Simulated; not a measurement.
# LuPd3B, PBE0: a self-consistent calculation at fixed positions

Program: an electronic-structure code (development build), plane waves with its own PAW datasets. The cell is a known structure type with other elements put in, at an estimated volume. It was generated, and needn't be a real material.

## Input

Lengths are in Å, energies in eV and positions fractional. Keys for the starting density, mixing and convergence are left out.

```yaml
crystal:
  lattice:
    - [4.019527, 0.0, 0.0]
    - [0.0, 4.019527, 0.0]
    - [0.0, 0.0, 4.019527]
  atoms:
    - { symbol: Lu, position: [0.0, 0.0, 0.0] }
    - { symbol: Pd, position: [0.0, 0.5, 0.5] }
    - { symbol: Pd, position: [0.5, 0.0, 0.5] }
    - { symbol: Pd, position: [0.5, 0.5, 0.0] }
    - { symbol: B, position: [0.5, 0.5, 0.5] }
kpoints:
  mp_grid: { grid: [3, 3, 3], shift: [0, 0, 0] }
magnetization:
  spin_polarized: false
scf:
  occupations: { method: fermi_dirac }
hamiltonian:
  pseudopotentials: { kind: paw }
  xc: pbe0
basis:
  ecutwfc: 420
```

## Result

The hybrid ran on the mesh above. Its free energy and density were then corrected to a 5×5×5 mesh, by adding the change that a PBE run showed between the two meshes.

- Free energy: -35812.3293 eV per cell, -7162.4659 eV per atom (its zero depends on the PAW datasets)
- Valence electrons: 82
- k-points at the start of the run: 4
- Spin: not polarised

Electrons near each atom are the smooth valence density's integral over a sphere (radii in Å: Lu 1.40, Pd 1.40, B 1.15). The spheres may overlap, only waves up to 11 Å⁻¹ are summed, and the values aren't ionic charges.

| Atom | Electrons |
|---|---|
| Lu 1 | 23.02 |
| Pd 2 | 17.95 |
| Pd 3 | 17.95 |
| Pd 4 | 17.95 |
| B 5 | 3.79 |

Long-wave Fourier components of the smooth valence density, as its integral over the cell times exp(-iG·r), in electrons:

| h k l | d, Å | Re | Im |
|---|---|---|---|
| 0 0 1 | 4.019 | 3.88 | 0.00 |
| 0 1 0 | 4.019 | 3.88 | 0.00 |
| 1 0 0 | 4.019 | 3.88 | 0.00 |
| 0 1 1 | 2.842 | 6.64 | 0.00 |
| 0 1 -1 | 2.842 | 6.64 | 0.00 |
| 1 0 1 | 2.842 | 6.64 | 0.00 |
| 1 0 -1 | 2.842 | 6.64 | 0.00 |
| 1 1 0 | 2.842 | 6.64 | 0.00 |
| 1 -1 0 | 2.842 | 6.64 | 0.00 |
| 1 1 1 | 2.321 | 40.6 | 0.00 |
| 1 1 -1 | 2.321 | 40.6 | 0.00 |
| 1 -1 1 | 2.321 | 40.6 | 0.00 |
| 1 -1 -1 | 2.321 | 40.6 | 0.00 |
| 0 0 2 | 2.010 | 35.4 | 0.00 |

This state isn't known to be the ground state.
